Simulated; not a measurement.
# Sn4Zr2, r2SCAN: a self-consistent calculation at fixed positions

Program: an electronic-structure code (development build), plane waves with its own PAW datasets. The cell is a known structure type with other elements put in, at an estimated volume, with no exact symmetry. It was generated, and needn't be a real material.

## Input

Lengths are in Å, energies in eV and positions fractional. Keys for the starting density, mixing and convergence are left out.

```yaml
crystal:
  lattice:
    - [4.16589925, 0.07341907, -0.10853556]
    - [1.93787598, -8.02794354, -0.10889727]
    - [0.10771401, -0.02743714, -4.01956652]
  atoms:
    - { symbol: Sn, position: [0.756235, 0.503537, 0.805554] }
    - { symbol: Sn, position: [0.264756, 0.490606, 0.309073] }
    - { symbol: Zr, position: [0.08512, 0.806848, 0.708869] }
    - { symbol: Zr, position: [0.905889, 0.241962, 0.271232] }
    - { symbol: Sn, position: [0.461873, 0.140388, 0.732165] }
    - { symbol: Sn, position: [0.590366, 0.89925, 0.290252] }
kpoints:
  mp_grid: { grid: [5, 3, 5], shift: [0.5, 0.5, 0.5] }
magnetization:
  spin_polarized: false
scf:
  occupations: { method: gaussian, width: 0.1522 }
hamiltonian:
  pseudopotentials: { kind: paw }
  xc: r2scan
basis:
  ecutwfc: 500
```

## Result

- Free energy: -32545.6399 eV per cell, -5424.2733 eV per atom (its zero depends on the PAW datasets)
- Energy extrapolated to zero smearing: -32545.6306 eV per cell
- Valence electrons: 80
- k-points at the start of the run: 38
- Spin: not polarised

Electrons near each atom are the smooth valence density's integral over a sphere (radii in Å: Sn 1.40, Zr 1.40). The spheres may overlap, only waves up to 11 Å⁻¹ are summed, and the values aren't ionic charges.

| Atom | Electrons |
|---|---|
| Sn 1 | 12.47 |
| Sn 2 | 12.49 |
| Zr 3 | 9.99 |
| Zr 4 | 10.14 |
| Sn 5 | 12.50 |
| Sn 6 | 12.53 |

Long-wave Fourier components of the smooth valence density, as its integral over the cell times exp(-iG·r), in electrons:

| h k l | d, Å | Re | Im |
|---|---|---|---|
| 0 1 0 | 8.060 | -2.86 | -3.44 |
| 1 0 0 | 4.063 | -5.56 | 3.53 |
| 0 2 0 | 4.030 | 7.37 | 4.83 |
| 0 0 1 | 4.015 | -6.96 | 0.07 |
| 1 1 0 | 3.993 | -7.65 | 3.98 |
| 0 1 1 | 3.616 | -4.66 | -0.51 |
| 0 1 -1 | 3.572 | -1.55 | -1.66 |
| 1 -1 0 | 3.348 | -10.5 | -0.63 |
| 1 2 0 | 3.233 | -13.1 | 5.07 |
| 1 0 1 | 2.927 | -1.94 | 4.89 |
| 1 1 1 | 2.912 | 2.49 | -4.85 |
| 0 2 1 | 2.866 | 13.4 | -4.57 |
| 0 2 -1 | 2.823 | -10.8 | -0.03 |
| 1 0 -1 | 2.790 | 3.99 | 5.05 |

This state isn't known to be the ground state.
